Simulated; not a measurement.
# TeAg2S4Re, r2SCAN: a self-consistent calculation at fixed positions

Program: an electronic-structure code (development build), plane waves with its own PAW datasets. The cell is a known structure type with other elements put in, at an estimated volume. It was generated, and needn't be a real material.

## Input

Lengths are in Å, energies in eV and positions fractional. Keys for the starting density, mixing and convergence are left out.

```yaml
crystal:
  lattice:
    - [-3.30756915, 3.30756915, 4.05304523]
    - [3.30756915, -3.30756915, 4.05304523]
    - [3.30756915, 3.30756915, -4.05304523]
  atoms:
    - { symbol: Te, position: [0.0, 0.0, 0.0] }
    - { symbol: Ag, position: [0.75, 0.25, 0.5] }
    - { symbol: Ag, position: [0.25, 0.75, 0.5] }
    - { symbol: S, position: [0.857, 0.459, 0.0] }
    - { symbol: S, position: [0.541, 0.541, 0.398] }
    - { symbol: S, position: [0.459, 0.857, 0.0] }
    - { symbol: S, position: [0.143, 0.143, 0.602] }
    - { symbol: Re, position: [0.5, 0.5, 0.0] }
kpoints:
  mp_grid: { grid: [4, 4, 4], shift: [0.5, 0.5, 0.5] }
magnetization:
  spin_polarized: false
scf:
  occupations: { method: fermi_dirac, width: 0.0232 }
  lower_state_search: "off"
hamiltonian:
  pseudopotentials: { kind: paw }
  xc: r2scan
basis:
  ecutwfc: 500
```

## Result

- Free energy: -36706.1218 eV per cell, -4588.2652 eV per atom (its zero depends on the PAW datasets)
- Energy extrapolated to zero smearing: -36706.1129 eV per cell
- Valence electrons: 93
- k-points at the start of the run: 11
- Spin: not polarised

Electrons near each atom are the smooth valence density's integral over a sphere (radii in Å: Te 1.40, Ag 1.40, S 1.32, Re 1.40). The spheres may overlap, only waves up to 11 Å⁻¹ are summed, and the values aren't ionic charges.

| Atom | Electrons |
|---|---|
| Te 1 | 13.87 |
| Ag 2 | 18.08 |
| Ag 3 | 18.08 |
| S 4 | 5.43 |
| S 5 | 5.43 |
| S 6 | 5.43 |
| S 7 | 5.43 |
| Re 8 | 13.87 |

Long-wave Fourier components of the smooth valence density, as its integral over the cell times exp(-iG·r), in electrons:

| h k l | d, Å | Re | Im |
|---|---|---|---|
| 0 1 0 | 5.125 | -2.02 | 0.00 |
| 0 1 -1 | 5.125 | -2.02 | 0.00 |
| 1 0 0 | 5.125 | -2.02 | 0.00 |
| 1 0 -1 | 5.125 | -2.02 | 0.00 |
| 0 0 1 | 4.678 | -6.01 | 0.00 |
| 1 -1 0 | 4.678 | -6.01 | 0.00 |
| 1 1 -1 | 4.053 | -13.9 | 0.00 |
| 1 -1 1 | 3.308 | 36.4 | 0.00 |
| 1 -1 -1 | 3.308 | 36.4 | 0.00 |
| 0 2 -1 | 3.063 | 43.0 | 8.88 |
| 1 1 0 | 3.063 | 43.0 | -8.88 |
| 1 1 -2 | 3.063 | 43.0 | -8.88 |
| 2 0 -1 | 3.063 | 43.0 | 8.88 |
| 2 -1 0 | 2.779 | 2.44 | -4.38 |

This state isn't known to be the ground state.
